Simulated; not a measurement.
# Mg2Pr2, PBE: a self-consistent calculation at fixed positions

Program: an electronic-structure code (development build), plane waves with its own PAW datasets. The cell is strained, with displaced atoms. It was generated, and needn't be a real material.

## Input

Lengths are in Å, energies in eV and positions fractional. Keys for the starting density, mixing and convergence are left out.

```yaml
crystal:
  lattice:
    - [7.748427, 0.007374, -0.005154]
    - [0.003687, 3.868642, 0.008642]
    - [-0.002577, 0.008642, 3.864547]
  atoms:
    - { symbol: Mg, position: [0.002519, 0.956681, 0.041515] }
    - { symbol: Mg, position: [0.504691, 0.004692, 0.968885] }
    - { symbol: Pr, position: [0.25243, 0.504018, 0.478768] }
    - { symbol: Pr, position: [0.75018, 0.496715, 0.488242] }
kpoints:
  mp_grid: { grid: [3, 5, 5], shift: [0.5, 0.0, 0.0] }
magnetization:
  spin_polarized: false
scf:
  occupations: { method: fermi_dirac }
  lower_state_search: "off"
hamiltonian:
  pseudopotentials: { kind: paw }
  xc: pbe
basis:
  ecutwfc: 420
```

## Result

- Free energy: -17715.5239 eV per cell, -4428.8810 eV per atom (its zero depends on the PAW datasets)
- Energy extrapolated to zero smearing: -17715.0400 eV per cell
- Valence electrons: 46
- k-points at the start of the run: 38
- Spin: not polarised

Electrons near each atom are the smooth valence density's integral over a sphere (radii in Å: Mg 1.40, Pr 1.40). The spheres may overlap, only waves up to 11 Å⁻¹ are summed, and the values aren't ionic charges.

| Atom | Electrons |
|---|---|
| Mg 1 | 8.97 |
| Mg 2 | 8.96 |
| Pr 3 | 10.41 |
| Pr 4 | 10.41 |

Long-wave Fourier components of the smooth valence density, as its integral over the cell times exp(-iG·r), in electrons:

| h k l | d, Å | Re | Im |
|---|---|---|---|
| 1 0 0 | 7.748 | -0.16 | 0.13 |
| 2 0 0 | 3.874 | 0.77 | -0.48 |
| 0 1 0 | 3.869 | 0.51 | 1.95 |
| 0 0 1 | 3.865 | 0.48 | -2.07 |
| 1 1 0 | 3.464 | 0.17 | 2.37 |
| 1 0 -1 | 3.460 | 0.45 | 3.48 |
| 1 -1 0 | 3.458 | -0.53 | -2.16 |
| 1 0 1 | 3.456 | -0.49 | -3.36 |
| 0 1 1 | 2.740 | 23.1 | 2.18 |
| 2 1 0 | 2.740 | 23.0 | 0.83 |
| 2 0 -1 | 2.738 | 22.7 | -1.32 |
| 2 -1 0 | 2.735 | 22.9 | -2.36 |
| 2 0 1 | 2.734 | 22.8 | -0.19 |
| 0 1 -1 | 2.728 | 22.0 | 0.91 |

This state isn't known to be the ground state.
